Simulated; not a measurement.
# ErAg2Si2, PBE +U: a self-consistent calculation at fixed positions

Program: an electronic-structure code (development build), plane waves with its own PAW datasets. The cell is a known structure type with other elements put in, then strained and with its atoms displaced. It was generated, and needn't be a real material.

## Input

Lengths are in Å, energies in eV and positions fractional. Keys for the starting density, mixing and convergence are left out.

```yaml
crystal:
  lattice:
    - [0.041969, 4.289293, -0.066274]
    - [4.27089, 0.041969, 0.025342]
    - [2.12469, 2.248636, -5.382961]
  atoms:
    - { symbol: Er, position: [0.99813, 0.973951, 0.997716] }
    - { symbol: Ag, position: [0.742012, 0.236109, 0.507776] }
    - { symbol: Ag, position: [0.250267, 0.743232, 0.498991] }
    - { symbol: Si, position: [0.361651, 0.398813, 0.24846] }
    - { symbol: Si, position: [0.653795, 0.621763, 0.766443] }
kpoints:
  mp_grid: { grid: [5, 5, 4], shift: [0.5, 0.5, 0.0] }
magnetization:
  spin_polarized: true
scf:
  occupations: { method: fermi_dirac }
hamiltonian:
  pseudopotentials: { kind: paw }
  xc: pbe
  hubbard: { projectors: atomic, sites: [{ species: Er, l: f, u_eff: 7.1 }] }
basis:
  ecutwfc: 420
```

## Result

- Free energy: -28540.3675 eV per cell, -5708.0735 eV per atom (its zero depends on the PAW datasets)
- Energy extrapolated to zero smearing: -28540.3420 eV per cell
- Valence electrons: 68
- k-points at the start of the run: 51
- Spin: collinear
- Total spin moment of the cell: about 2.1 μB

Electrons near each atom are the smooth valence density's integral over a sphere (radii in Å: Er 1.40, Ag 1.40, Si 1.40). The spheres may overlap, only waves up to 11 Å⁻¹ are summed, and the values aren't ionic charges. The spin moments are the program's own, from other spheres that don't overlap.

| Atom | Electrons | Spin moment, μB |
|---|---|---|
| Er 1 | 20.00 | 2.05 |
| Ag 2 | 18.27 | 0.00 |
| Ag 3 | 18.30 | 0.00 |
| Si 4 | 3.39 | 0.00 |
| Si 5 | 3.38 | 0.00 |

Eigenvalues of the Hubbard occupation matrices (spin up; spin down):

- Er 1 4f: 0.99 0.99 1.00 1.00 1.00 1.00 1.00; 0.00 0.00 0.97 0.99 0.99 0.99 0.99

Long-wave Fourier components of the smooth valence density, as its integral over the cell times exp(-iG·r), in electrons:

| h k l | d, Å | Re | Im |
|---|---|---|---|
| 0 0 1 | 5.360 | -13.8 | 0.96 |
| 1 0 1 | 4.024 | 13.7 | 0.76 |
| 0 1 0 | 3.984 | 14.4 | 3.02 |
| 0 1 1 | 3.950 | 14.2 | 3.32 |
| 1 0 0 | 3.939 | 13.8 | 0.30 |
| 1 1 1 | 3.056 | -8.80 | 0.68 |
| 1 -1 0 | 2.996 | -8.72 | -1.14 |
| 1 0 2 | 2.788 | 15.5 | 0.44 |
| 0 1 -1 | 2.757 | 13.5 | 1.94 |
| 0 1 2 | 2.724 | 13.7 | 2.44 |
| 1 0 -1 | 2.704 | 16.0 | 0.01 |
| 0 0 2 | 2.680 | 35.0 | -0.44 |
| 1 1 2 | 2.670 | 36.4 | 3.78 |
| 1 -1 1 | 2.650 | 36.4 | -3.27 |

This state isn't known to be the ground state. An open f shell has many self-consistent states, and a run often ends in a higher one.
